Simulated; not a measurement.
# Sn4Rh2, a composed functional: a self-consistent calculation at fixed positions

Program: an electronic-structure code (development build), plane waves with its own PAW datasets. The cell matches entry 1523795 of the Crystallography Open Database, at 1.024 times its volume per atom.

## Input

Lengths are in Å, energies in eV and positions fractional. Keys for the starting density, mixing and convergence are left out.

```yaml
crystal:
  lattice:
    - [-3.23072997, 3.23072997, 2.85070339]
    - [3.23072997, -3.23072997, 2.85070339]
    - [3.23072997, 3.23072997, -2.85070339]
  atoms:
    - { symbol: Sn, position: [0.6605, 0.1605, 0.821] }
    - { symbol: Sn, position: [0.1605, 0.3395, 0.5] }
    - { symbol: Sn, position: [0.3395, 0.8395, 0.179] }
    - { symbol: Sn, position: [0.8395, 0.6605, 0.5] }
    - { symbol: Rh, position: [0.25, 0.25, 0.0] }
    - { symbol: Rh, position: [0.75, 0.75, 0.0] }
kpoints:
  mp_grid: { grid: [4, 4, 4], shift: [0.0, 0.0, 0.0] }
magnetization:
  spin_polarized: false
scf:
  occupations: { method: fermi_dirac }
  lower_state_search: "off"
hamiltonian:
  pseudopotentials: { kind: paw }
  xc: { exchange: pbe, correlation: pbe }
basis:
  ecutwfc: 420
```

## Result

- Free energy: -36904.8990 eV per cell, -6150.8165 eV per atom (its zero depends on the PAW datasets)
- Energy extrapolated to zero smearing: -36904.8543 eV per cell
- Valence electrons: 90
- k-points at the start of the run: 13
- Spin: not polarised

Electrons near each atom are the smooth valence density's integral over a sphere (radii in Å: Sn 1.40, Rh 1.40). The spheres may overlap, only waves up to 11 Å⁻¹ are summed, and the values aren't ionic charges.

| Atom | Electrons |
|---|---|
| Sn 1 | 12.29 |
| Sn 2 | 12.29 |
| Sn 3 | 12.29 |
| Sn 4 | 12.29 |
| Rh 5 | 16.35 |
| Rh 6 | 16.35 |

Long-wave Fourier components of the smooth valence density, as its integral over the cell times exp(-iG·r), in electrons:

| h k l | d, Å | Re | Im |
|---|---|---|---|
| 0 0 1 | 4.569 | 15.4 | 0.00 |
| 1 -1 0 | 4.569 | 15.4 | 0.00 |
| 1 -1 1 | 3.231 | 7.92 | 0.00 |
| 1 -1 -1 | 3.231 | 7.92 | 0.00 |
| 1 1 -1 | 2.851 | 10.6 | 0.00 |
| 0 1 1 | 2.578 | 21.5 | 0.00 |
| 0 1 -2 | 2.578 | -21.5 | 0.00 |
| 1 0 1 | 2.578 | -21.5 | 0.00 |
| 1 0 -2 | 2.578 | 21.5 | 0.00 |
| 1 -2 0 | 2.578 | -21.5 | 0.00 |
| 1 -2 1 | 2.578 | 21.5 | 0.00 |
| 2 -1 0 | 2.578 | 21.5 | 0.00 |
| 2 -1 -1 | 2.578 | -21.5 | 0.00 |
| 0 2 -1 | 2.419 | -24.8 | 0.00 |

This state isn't known to be the ground state.
